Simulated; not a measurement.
# BrBi2LaO4, PBE: a self-consistent calculation at fixed positions

Program: an electronic-structure code (development build), plane waves with its own PAW datasets. The cell is a known structure type with other elements put in, at an estimated volume. It was generated, and needn't be a real material.

## Input

Lengths are in Å, energies in eV and positions fractional. Keys for the starting density, mixing and convergence are left out.

```yaml
crystal:
  lattice:
    - [3.848803, 0.0, 0.0]
    - [0.0, 3.848803, 0.0]
    - [0.0, 0.0, 9.055716]
  atoms:
    - { symbol: Br, position: [0.0, 0.0, 0.5] }
    - { symbol: Bi, position: [0.5, 0.5, 0.7257] }
    - { symbol: Bi, position: [0.5, 0.5, 0.2743] }
    - { symbol: La, position: [0.0, 0.0, 0.0] }
    - { symbol: O, position: [0.5, 0.0, 0.847] }
    - { symbol: O, position: [0.0, 0.5, 0.847] }
    - { symbol: O, position: [0.5, 0.0, 0.153] }
    - { symbol: O, position: [0.0, 0.5, 0.153] }
kpoints:
  mp_grid: { grid: [5, 5, 2], shift: [0.5, 0.5, 0.0] }
magnetization:
  spin_polarized: false
scf:
  occupations: { method: fermi_dirac }
  lower_state_search: "off"
hamiltonian:
  pseudopotentials: { kind: paw }
  xc: pbe
basis:
  ecutwfc: 420
```

## Result

- Free energy: -36100.8498 eV per cell, -4512.6062 eV per atom (its zero depends on the PAW datasets)
- Energy extrapolated to zero smearing: -36100.8498 eV per cell
- Valence electrons: 72
- k-points at the start of the run: 12
- Spin: not polarised

Electrons near each atom are the smooth valence density's integral over a sphere (radii in Å: Br 1.40, Bi 1.40, La 1.40, O 0.95). The spheres may overlap, only waves up to 11 Å⁻¹ are summed, and the values aren't ionic charges.

| Atom | Electrons |
|---|---|
| Br 1 | 6.09 |
| Bi 2 | 12.78 |
| Bi 3 | 12.78 |
| La 4 | 8.52 |
| O 5 | 5.75 |
| O 6 | 5.75 |
| O 7 | 5.75 |
| O 8 | 5.75 |

Long-wave Fourier components of the smooth valence density, as its integral over the cell times exp(-iG·r), in electrons:

| h k l | d, Å | Re | Im |
|---|---|---|---|
| 0 0 1 | 9.056 | 12.5 | 0.00 |
| 0 0 2 | 4.528 | -16.4 | 0.00 |
| 0 1 0 | 3.849 | -9.37 | 0.00 |
| 1 0 0 | 3.849 | -9.37 | 0.00 |
| 0 1 1 | 3.542 | 4.48 | 0.00 |
| 0 1 -1 | 3.542 | 4.48 | 0.00 |
| 1 0 1 | 3.542 | 4.48 | 0.00 |
| 1 0 -1 | 3.542 | 4.48 | 0.00 |
| 0 0 3 | 3.019 | -9.33 | 0.00 |
| 0 1 2 | 2.933 | 21.3 | 0.00 |
| 0 1 -2 | 2.933 | 21.3 | 0.00 |
| 1 0 2 | 2.933 | 21.3 | 0.00 |
| 1 0 -2 | 2.933 | 21.3 | 0.00 |
| 1 1 0 | 2.721 | 2.87 | 0.00 |

This state isn't known to be the ground state.
